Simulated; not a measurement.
# NiW2B2, PBE: a self-consistent calculation at fixed positions

Program: an electronic-structure code (development build), plane waves with its own PAW datasets. The cell is a crystal's, with a point defect. It was generated, and needn't be a real material.

## Input

Lengths are in Å, energies in eV and positions fractional. Keys for the starting density, mixing and convergence are left out.

```yaml
crystal:
  lattice:
    - [0.021255, 0.127452, 3.072791]
    - [3.563924, -2.271517, 1.468516]
    - [3.571055, 2.315521, -1.421181]
  atoms:
    - { symbol: Ni, position: [0.033147, 0.962784, 0.049339] }
    - { symbol: W, position: [0.543593, 0.645506, 0.726827] }
    - { symbol: W, position: [0.523999, 0.249492, 0.33515] }
    - { symbol: B, position: [0.913201, 0.686137, 0.358868] }
    - { symbol: B, position: [0.234131, 0.326235, 0.663825] }
kpoints:
  mp_grid: { grid: [7, 5, 5], shift: [0.0, 0.0, 0.0] }
magnetization:
  spin_polarized: true
  magnetic_field: 50.92
scf:
  occupations: { method: fermi_dirac, width: 0.0948 }
hamiltonian:
  pseudopotentials: { kind: paw }
  xc: pbe
basis:
  ecutwfc: 420
```

## Result

- Free energy: -26920.8021 eV per cell, -5384.1604 eV per atom (its zero depends on the PAW datasets)
- Energy extrapolated to zero smearing: -26920.7794 eV per cell
- Valence electrons: 52
- k-points at the start of the run: 88
- Spin: collinear, with every site's spin moment under 0.01 μB

Electrons near each atom are the smooth valence density's integral over a sphere (radii in Å: Ni 1.38, W 1.40, B 1.15). The spheres may overlap, only waves up to 11 Å⁻¹ are summed, and the values aren't ionic charges.

| Atom | Electrons |
|---|---|
| Ni 1 | 18.49 |
| W 2 | 13.03 |
| W 3 | 12.88 |
| B 4 | 3.84 |
| B 5 | 3.83 |

Long-wave Fourier components of the smooth valence density, as its integral over the cell times exp(-iG·r), in electrons:

| h k l | d, Å | Re | Im |
|---|---|---|---|
| 0 0 1 | 3.947 | 5.96 | -3.24 |
| 0 1 0 | 3.906 | 7.33 | 1.61 |
| 0 1 1 | 3.567 | 4.49 | -3.40 |
| 1 1 0 | 2.830 | 14.5 | 2.10 |
| 1 0 -1 | 2.803 | 16.1 | 2.34 |
| 1 0 0 | 2.667 | 1.29 | -0.59 |
| 1 1 -1 | 2.479 | 1.74 | 0.12 |
| 0 1 -1 | 2.351 | 18.3 | 11.4 |
| 1 1 1 | 2.155 | 18.8 | -4.25 |
| 0 1 2 | 2.132 | 16.7 | -4.40 |
| 1 -1 -1 | 2.118 | 17.4 | -3.86 |
| 0 2 1 | 2.112 | 16.9 | 5.06 |
| 1 2 0 | 2.040 | 16.5 | 5.38 |
| 1 0 -2 | 2.031 | 16.1 | 4.96 |

This state isn't known to be the ground state.
